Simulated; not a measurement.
# Si6Tm2, PBE +U: a self-consistent calculation at fixed positions

Program: an electronic-structure code (development build), plane waves with its own PAW datasets. The cell is a known structure type with other elements put in, at an estimated volume. It was generated, and needn't be a real material.

## Input

Lengths are in Å, energies in eV and positions fractional. Keys for the starting density, mixing and convergence are left out.

```yaml
crystal:
  lattice:
    - [4.06601712, 0.0, 4.06601712]
    - [0.0, 4.06601712, 0.0]
    - [4.06601712, 0.0, -4.06601712]
  atoms:
    - { symbol: Si, position: [0.25, 0.5, 0.75] }
    - { symbol: Si, position: [0.75, 0.5, 0.25] }
    - { symbol: Si, position: [0.0, 0.0, 0.5] }
    - { symbol: Si, position: [0.5, 0.0, 0.0] }
    - { symbol: Si, position: [0.25, 0.5, 0.25] }
    - { symbol: Si, position: [0.75, 0.5, 0.75] }
    - { symbol: Tm, position: [0.0, 0.0, 0.0] }
    - { symbol: Tm, position: [0.5, 0.0, 0.5] }
kpoints:
  mp_grid: { grid: [3, 5, 3], shift: [0.5, 0.5, 0.5] }
magnetization:
  spin_polarized: true
scf:
  occupations: { method: fermi_dirac }
hamiltonian:
  pseudopotentials: { kind: paw }
  xc: pbe
  hubbard:
    projectors: all-electron-ortho-atomic
    sites: [{ species: Tm, l: f, u_eff: 6.09 }]
basis:
  ecutwfc: 420
```

## Result

- Free energy: -29637.4255 eV per cell, -3704.6782 eV per atom (its zero depends on the PAW datasets)
- Energy extrapolated to zero smearing: -29637.3803 eV per cell
- Valence electrons: 70
- k-points at the start of the run: 9
- Spin: collinear
- Total spin moment of the cell: about 2.1 μB

Electrons near each atom are the smooth valence density's integral over a sphere (radii in Å: Si 1.40, Tm 1.40). The spheres may overlap, only waves up to 11 Å⁻¹ are summed, and the values aren't ionic charges. The spin moments are the program's own, from other spheres that don't overlap.

| Atom | Electrons | Spin moment, μB |
|---|---|---|
| Si 1 | 3.19 | 0.00 |
| Si 2 | 3.19 | 0.00 |
| Si 3 | 3.19 | 0.00 |
| Si 4 | 3.19 | 0.00 |
| Si 5 | 3.19 | 0.00 |
| Si 6 | 3.19 | 0.00 |
| Tm 7 | 21.26 | 1.07 |
| Tm 8 | 21.26 | 1.07 |

Long-wave Fourier components of the smooth valence density, as its integral over the cell times exp(-iG·r), in electrons:

| h k l | d, Å | Re | Im |
|---|---|---|---|
| 0 1 0 | 4.066 | 32.8 | 0.00 |
| 1 0 1 | 4.066 | 32.8 | 0.00 |
| 1 0 -1 | 4.066 | 32.8 | 0.00 |
| 0 0 2 | 2.875 | 29.0 | 0.00 |
| 1 1 1 | 2.875 | 29.0 | 0.00 |
| 1 1 -1 | 2.875 | 29.0 | 0.00 |
| 1 -1 1 | 2.875 | 29.0 | 0.00 |
| 1 -1 -1 | 2.875 | 29.0 | 0.00 |
| 2 0 0 | 2.875 | 29.0 | 0.00 |
| 0 1 2 | 2.348 | 28.8 | 0.00 |
| 0 1 -2 | 2.348 | 28.8 | 0.00 |
| 2 1 0 | 2.348 | 28.8 | 0.00 |
| 2 -1 0 | 2.348 | 28.8 | 0.00 |
| 0 2 0 | 2.033 | 23.8 | 0.00 |

This state isn't known to be the ground state. An open f shell has many self-consistent states, and a run often ends in a higher one.
